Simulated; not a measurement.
# C3Al6N2, r2SCAN: a self-consistent calculation at fixed positions

Program: an electronic-structure code (development build), plane waves with its own PAW datasets. The cell matches entry 1536209 of the Crystallography Open Database, at 0.977 times its volume per atom.

## Input

Lengths are in Å, energies in eV and positions fractional. Keys for the starting density, mixing and convergence are left out.

```yaml
crystal:
  lattice:
    - [1.611408, 2.791041, 0.0]
    - [-1.611408, 2.791041, 0.0]
    - [0.0, -1.86069, 13.239872]
  atoms:
    - { symbol: C, position: [0.0, 0.0, 0.0] }
    - { symbol: Al, position: [0.8079, 0.8079, 0.4237] }
    - { symbol: Al, position: [0.1921, 0.1921, 0.5763] }
    - { symbol: Al, position: [0.6909, 0.6909, 0.0727] }
    - { symbol: Al, position: [0.3091, 0.3091, 0.9273] }
    - { symbol: C, position: [0.1346, 0.1346, 0.4038] }
    - { symbol: C, position: [0.8654, 0.8654, 0.5962] }
    - { symbol: Al, position: [0.0843, 0.0843, 0.2529] }
    - { symbol: Al, position: [0.9157, 0.9157, 0.7471] }
    - { symbol: "N", position: [0.7402, 0.7402, 0.2206] }
    - { symbol: "N", position: [0.2598, 0.2598, 0.7794] }
kpoints:
  mp_grid: { grid: [6, 6, 2], shift: [0.0, 0.0, 0.0] }
magnetization:
  spin_polarized: false
scf:
  occupations: { method: fermi_dirac }
  lower_state_search: "off"
hamiltonian:
  pseudopotentials: { kind: paw }
  xc: r2scan
basis:
  ecutwfc: 500
```

## Result

- Free energy: -4772.8596 eV per cell, -433.8963 eV per atom (its zero depends on the PAW datasets)
- Energy extrapolated to zero smearing: -4772.8339 eV per cell
- Valence electrons: 40
- k-points at the start of the run: 26
- Spin: not polarised

Electrons near each atom are the smooth valence density's integral over a sphere (radii in Å: C 1.06, Al 1.40, N 1.02). The spheres may overlap, only waves up to 11 Å⁻¹ are summed, and the values aren't ionic charges.

| Atom | Electrons |
|---|---|
| C 1 | 4.04 |
| Al 2 | 3.33 |
| Al 3 | 3.33 |
| Al 4 | 2.81 |
| Al 5 | 2.81 |
| C 6 | 4.25 |
| C 7 | 4.25 |
| Al 8 | 3.22 |
| Al 9 | 3.22 |
| N 10 | 5.13 |
| N 11 | 5.13 |

Long-wave Fourier components of the smooth valence density, as its integral over the cell times exp(-iG·r), in electrons:

| h k l | d, Å | Re | Im |
|---|---|---|---|
| 0 0 1 | 13.240 | -0.93 | 0.00 |
| 0 0 2 | 6.620 | -1.57 | 0.00 |
| 0 0 3 | 4.413 | 0.85 | 0.00 |
| 0 0 4 | 3.310 | 4.46 | 0.00 |
| 0 1 0 | 2.784 | 5.71 | 0.00 |
| 1 0 0 | 2.784 | 5.71 | 0.00 |
| 1 1 -1 | 2.784 | 5.71 | 0.00 |
| 0 1 -1 | 2.764 | -5.53 | 0.00 |
| 1 0 -1 | 2.764 | -5.53 | 0.00 |
| 1 1 0 | 2.764 | -5.53 | 0.00 |
| 0 1 1 | 2.687 | 3.80 | 0.00 |
| 1 0 1 | 2.687 | 3.80 | 0.00 |
| 1 1 -2 | 2.687 | 3.80 | 0.00 |
| 0 0 5 | 2.648 | 12.0 | 0.00 |

This state isn't known to be the ground state.
